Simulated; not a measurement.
# Zn8Ca4, PBE: a self-consistent calculation at fixed positions

Program: an electronic-structure code (development build), plane waves with its own PAW datasets. The cell is disordered. It was generated, and needn't be a real material.

## Input

Lengths are in Å, energies in eV and positions fractional. Keys for the starting density, mixing and convergence are left out.

```yaml
crystal:
  lattice:
    - [5.730027, 0.108688, -0.303838]
    - [-0.55394, 7.795578, 0.276716]
    - [-0.735693, -0.430998, 7.619145]
  atoms:
    - { symbol: Zn, position: [0.72692, 0.828975, 0.200233] }
    - { symbol: Zn, position: [0.664882, 0.656304, 0.870694] }
    - { symbol: Zn, position: [0.34854, 0.585089, 0.111661] }
    - { symbol: Zn, position: [0.617728, 0.868619, 0.540702] }
    - { symbol: Zn, position: [0.157676, 0.738358, 0.392949] }
    - { symbol: Zn, position: [0.329603, 0.05121, 0.145495] }
    - { symbol: Zn, position: [0.536909, 0.520891, 0.463892] }
    - { symbol: Zn, position: [0.089128, 0.422662, 0.801174] }
    - { symbol: Ca, position: [0.713602, 0.090498, 0.888804] }
    - { symbol: Ca, position: [0.895557, 0.395966, 0.223445] }
    - { symbol: Ca, position: [0.273025, 0.171424, 0.531518] }
    - { symbol: Ca, position: [0.162777, 0.825794, 0.798724] }
kpoints:
  mp_grid: { grid: [3, 3, 3], shift: [0.5, 0.5, 0.0] }
magnetization:
  spin_polarized: false
scf:
  occupations: { method: fermi_dirac }
  lower_state_search: "off"
hamiltonian:
  pseudopotentials: { kind: paw }
  xc: pbe
basis:
  ecutwfc: 420
```

## Result

- Free energy: -33818.1883 eV per cell, -2818.1824 eV per atom (its zero depends on the PAW datasets)
- Energy extrapolated to zero smearing: -33818.0573 eV per cell
- Valence electrons: 136
- k-points at the start of the run: 14
- Spin: not polarised

Electrons near each atom are the smooth valence density's integral over a sphere (radii in Å: Zn 1.40, Ca 1.40). The spheres may overlap, only waves up to 11 Å⁻¹ are summed, and the values aren't ionic charges.

| Atom | Electrons |
|---|---|
| Zn 1 | 10.98 |
| Zn 2 | 10.97 |
| Zn 3 | 11.04 |
| Zn 4 | 11.02 |
| Zn 5 | 10.99 |
| Zn 6 | 10.96 |
| Zn 7 | 10.98 |
| Zn 8 | 10.91 |
| Ca 9 | 8.39 |
| Ca 10 | 8.33 |
| Ca 11 | 8.37 |
| Ca 12 | 8.41 |

Long-wave Fourier components of the smooth valence density, as its integral over the cell times exp(-iG·r), in electrons:

| h k l | d, Å | Re | Im |
|---|---|---|---|
| 0 1 0 | 7.807 | -5.49 | 27.2 |
| 0 0 1 | 7.579 | 1.78 | -7.57 |
| 1 0 0 | 5.666 | -14.1 | -5.38 |
| 0 1 -1 | 5.500 | -6.45 | -2.16 |
| 0 1 1 | 5.378 | 4.68 | -3.50 |
| 1 0 -1 | 4.905 | 9.07 | -2.01 |
| 1 -1 0 | 4.714 | 2.84 | 13.1 |
| 1 1 0 | 4.467 | -13.7 | -7.93 |
| 1 0 1 | 4.242 | 2.15 | 11.2 |
| 1 -1 -1 | 4.220 | -1.26 | 6.79 |
| 1 1 -1 | 4.091 | -0.78 | 4.51 |
| 0 2 0 | 3.903 | 4.95 | -1.12 |
| 1 -1 1 | 3.816 | -12.3 | 6.75 |
| 0 0 2 | 3.789 | -2.08 | 5.33 |

This state isn't known to be the ground state.
